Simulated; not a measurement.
# GeS4SrLi2, a composed functional: a self-consistent calculation at fixed positions

Program: an electronic-structure code (development build), plane waves with its own PAW datasets. The cell matches entry 1550651 of the Crystallography Open Database, at 1.011 times its volume per atom.

## Input

Lengths are in Å, energies in eV and positions fractional. Keys for the starting density, mixing and convergence are left out.

```yaml
crystal:
  lattice:
    - [-3.283191, 3.283191, 3.889944]
    - [3.283191, -3.283191, 3.889944]
    - [3.283191, 3.283191, -3.889944]
  atoms:
    - { symbol: Ge, position: [0.5, 0.5, 0.0] }
    - { symbol: S, position: [0.14205, 0.53335, 0.0] }
    - { symbol: S, position: [0.46665, 0.46665, 0.6087] }
    - { symbol: S, position: [0.53335, 0.14205, 0.0] }
    - { symbol: S, position: [0.85795, 0.85795, 0.3913] }
    - { symbol: Sr, position: [0.0, 0.0, 0.0] }
    - { symbol: Li, position: [0.75, 0.25, 0.5] }
    - { symbol: Li, position: [0.25, 0.75, 0.5] }
kpoints:
  mp_grid: { grid: [2, 2, 3], shift: [0, 0, 0] }
magnetization:
  spin_polarized: false
scf:
  occupations: { method: fermi_dirac }
hamiltonian:
  pseudopotentials: { kind: paw }
  xc: { preset: r2scan0, exx: 0.169 }
basis:
  ecutwfc: 500
```

## Result

The hybrid ran on the mesh above. Its free energy and density were then corrected to a 4×4×4 mesh, by adding the change that an r2SCAN run showed between the two meshes.

- Free energy: -11901.7493 eV per cell, -1487.7187 eV per atom (its zero depends on the PAW datasets)
- Valence electrons: 54
- k-points at the start of the run: 6
- Spin: not polarised

Electrons near each atom are the smooth valence density's integral over a sphere (radii in Å: Ge 1.40, S 1.32, Sr 1.40, Li 1.40). The spheres may overlap, only waves up to 11 Å⁻¹ are summed, and the values aren't ionic charges.

| Atom | Electrons |
|---|---|
| Ge 1 | 13.42 |
| S 2 | 5.43 |
| S 3 | 5.43 |
| S 4 | 5.43 |
| S 5 | 5.43 |
| Sr 6 | 7.94 |
| Li 7 | 2.80 |
| Li 8 | 2.80 |

Long-wave Fourier components of the smooth valence density, as its integral over the cell times exp(-iG·r), in electrons:

| h k l | d, Å | Re | Im |
|---|---|---|---|
| 0 1 0 | 5.018 | -7.93 | 0.00 |
| 0 1 -1 | 5.018 | -7.93 | 0.00 |
| 1 0 0 | 5.018 | -7.93 | 0.00 |
| 1 0 -1 | 5.018 | -7.93 | 0.00 |
| 0 0 1 | 4.643 | 15.7 | 0.00 |
| 1 -1 0 | 4.643 | 15.7 | 0.00 |
| 1 1 -1 | 3.890 | 5.68 | 0.00 |
| 1 -1 1 | 3.283 | 9.35 | 0.00 |
| 1 -1 -1 | 3.283 | 9.35 | 0.00 |
| 0 2 -1 | 2.982 | 17.3 | -8.45 |
| 1 1 0 | 2.982 | 17.3 | 8.45 |
| 1 1 -2 | 2.982 | 17.3 | 8.45 |
| 2 0 -1 | 2.982 | 17.3 | -8.45 |
| 0 1 1 | 2.747 | -3.71 | -4.70 |

This state isn't known to be the ground state.
